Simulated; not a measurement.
# Ge3Mo2Lu2, PBE: a self-consistent calculation at fixed positions

Program: an electronic-structure code (development build), plane waves with its own PAW datasets. The cell is a known structure type with other elements put in, then strained and with its atoms displaced. It was generated, and needn't be a real material.

## Input

Lengths are in Å, energies in eV and positions fractional. Keys for the starting density, mixing and convergence are left out.

```yaml
crystal:
  lattice:
    - [0.001696, 3.626129, 0.023885]
    - [6.376726, -1.810098, -0.009219]
    - [2.286277, -0.036799, -5.795748]
  atoms:
    - { symbol: Ge, position: [0.752951, 0.511301, 0.725263] }
    - { symbol: Ge, position: [0.239793, 0.49546, 0.272227] }
    - { symbol: Ge, position: [0.998049, 0.995778, 0.004545] }
    - { symbol: Mo, position: [0.157648, 0.305829, 0.660969] }
    - { symbol: Mo, position: [0.844661, 0.687486, 0.334449] }
    - { symbol: Lu, position: [0.398023, 0.777768, 0.830396] }
    - { symbol: Lu, position: [0.611227, 0.221243, 0.168912] }
kpoints:
  mp_grid: { grid: [5, 3, 3], shift: [0.0, 0.5, 0.5] }
magnetization:
  spin_polarized: false
scf:
  occupations: { method: gaussian, width: 0.1122 }
  lower_state_search: "off"
hamiltonian:
  pseudopotentials: { kind: paw }
  xc: pbe
basis:
  ecutwfc: 420
```

## Result

- Free energy: -52259.9947 eV per cell, -7465.7135 eV per atom (its zero depends on the PAW datasets)
- Energy extrapolated to zero smearing: -52259.9805 eV per cell
- Valence electrons: 120
- k-points at the start of the run: 23
- Spin: not polarised

Electrons near each atom are the smooth valence density's integral over a sphere (radii in Å: Ge 1.40, Mo 1.40, Lu 1.40). The spheres may overlap, only waves up to 11 Å⁻¹ are summed, and the values aren't ionic charges.

| Atom | Electrons |
|---|---|
| Ge 1 | 13.88 |
| Ge 2 | 13.98 |
| Ge 3 | 13.73 |
| Mo 4 | 12.98 |
| Mo 5 | 13.10 |
| Lu 6 | 23.01 |
| Lu 7 | 22.98 |

Long-wave Fourier components of the smooth valence density, as its integral over the cell times exp(-iG·r), in electrons:

| h k l | d, Å | Re | Im |
|---|---|---|---|
| 0 1 0 | 5.934 | -13.3 | 0.71 |
| 0 0 1 | 5.796 | 18.2 | -0.51 |
| 0 1 1 | 5.209 | 3.42 | 0.56 |
| 0 1 -1 | 3.547 | 39.2 | 0.42 |
| 1 0 0 | 3.473 | -7.77 | 0.94 |
| 1 -1 0 | 3.462 | -6.82 | 0.45 |
| 0 2 1 | 3.151 | -21.0 | -0.12 |
| 1 -1 -1 | 3.142 | 4.28 | -1.10 |
| 1 0 1 | 3.112 | 2.65 | -0.89 |
| 0 1 2 | 3.089 | -13.8 | -1.18 |
| 0 2 0 | 2.967 | -14.3 | -0.98 |
| 0 0 2 | 2.898 | -33.3 | -1.08 |
| 1 0 -1 | 2.862 | -17.5 | 1.96 |
| 1 -1 1 | 2.827 | -17.8 | 1.70 |

This state isn't known to be the ground state.
